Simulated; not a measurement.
# Ba2Ti2O6, PBE +U: a self-consistent calculation at fixed positions

Program: an electronic-structure code (development build), plane waves with its own PAW datasets. The cell matches entry 9014756 of the Crystallography Open Database, at 1.013 times its volume per atom.

## Input

Lengths are in Å, energies in eV and positions fractional. Keys for the starting density, mixing and convergence are left out.

```yaml
crystal:
  lattice:
    - [4.02105042, 0.0, 0.0]
    - [0.01038377, 4.02104038, 0.0]
    - [0.02076754, 0.02072737, 8.0420406]
  atoms:
    - { symbol: Ba, position: [0.0, 0.0, 0.0] }
    - { symbol: Ba, position: [0.0, 0.0, 0.5] }
    - { symbol: Ti, position: [0.486, 0.486, 0.243] }
    - { symbol: Ti, position: [0.486, 0.486, 0.743] }
    - { symbol: O, position: [0.5084, 0.5084, 0.00925] }
    - { symbol: O, position: [0.5084, 0.5084, 0.50925] }
    - { symbol: O, position: [0.0185, 0.5084, 0.2542] }
    - { symbol: O, position: [0.0185, 0.5084, 0.7542] }
    - { symbol: O, position: [0.5084, 0.0185, 0.2542] }
    - { symbol: O, position: [0.5084, 0.0185, 0.7542] }
kpoints:
  mp_grid: { grid: [5, 5, 3], shift: [0.0, 0.0, 0.0] }
magnetization:
  spin_polarized: false
scf:
  occupations: { method: fermi_dirac }
hamiltonian:
  pseudopotentials: { kind: paw }
  xc: pbe
  hubbard:
    projectors: all-electron-ortho-atomic
    sites: [{ species: Ti, l: d, u_eff: 6.31 }]
basis:
  ecutwfc: 420
```

## Result

- Free energy: -20308.3461 eV per cell, -2030.8346 eV per atom (its zero depends on the PAW datasets)
- Energy extrapolated to zero smearing: -20308.3461 eV per cell
- Valence electrons: 80
- k-points at the start of the run: 24
- Spin: not polarised

Electrons near each atom are the smooth valence density's integral over a sphere (radii in Å: Ba 1.40, Ti 1.40, O 0.95). The spheres may overlap, only waves up to 11 Å⁻¹ are summed, and the values aren't ionic charges.

| Atom | Electrons |
|---|---|
| Ba 1 | 7.45 |
| Ba 2 | 7.45 |
| Ti 3 | 11.71 |
| Ti 4 | 11.71 |
| O 5 | 5.75 |
| O 6 | 5.75 |
| O 7 | 5.75 |
| O 8 | 5.75 |
| O 9 | 5.75 |
| O 10 | 5.75 |

Eigenvalues of the Hubbard occupation matrices (for one spin):

- Ti 3 3d: 0.16 0.16 0.16 0.29 0.29
- Ti 4 3d: 0.16 0.16 0.16 0.29 0.29

Long-wave Fourier components of the smooth valence density, as its integral over the cell times exp(-iG·r), in electrons:

| h k l | d, Å | Re | Im |
|---|---|---|---|
| 1 0 0 | 4.021 | -16.9 | -1.66 |
| 0 1 0 | 4.021 | -16.9 | -1.66 |
| 0 0 2 | 4.021 | -16.9 | -1.66 |
| 1 1 0 | 2.847 | 11.0 | 4.51 |
| 1 0 2 | 2.847 | 11.0 | 4.51 |
| 0 1 2 | 2.847 | 11.0 | 4.51 |
| 1 -1 0 | 2.840 | 10.9 | 0.00 |
| 0 1 -2 | 2.840 | 10.9 | 0.00 |
| 1 0 -2 | 2.840 | 10.9 | 0.00 |
| 1 1 2 | 2.328 | 14.3 | -7.95 |
| 1 -1 -2 | 2.320 | 14.4 | 2.66 |
| 1 -1 2 | 2.320 | 14.4 | -2.66 |
| 1 1 -2 | 2.320 | 14.4 | -2.66 |
| 2 0 0 | 2.010 | 29.5 | -1.10 |

This state isn't known to be the ground state.
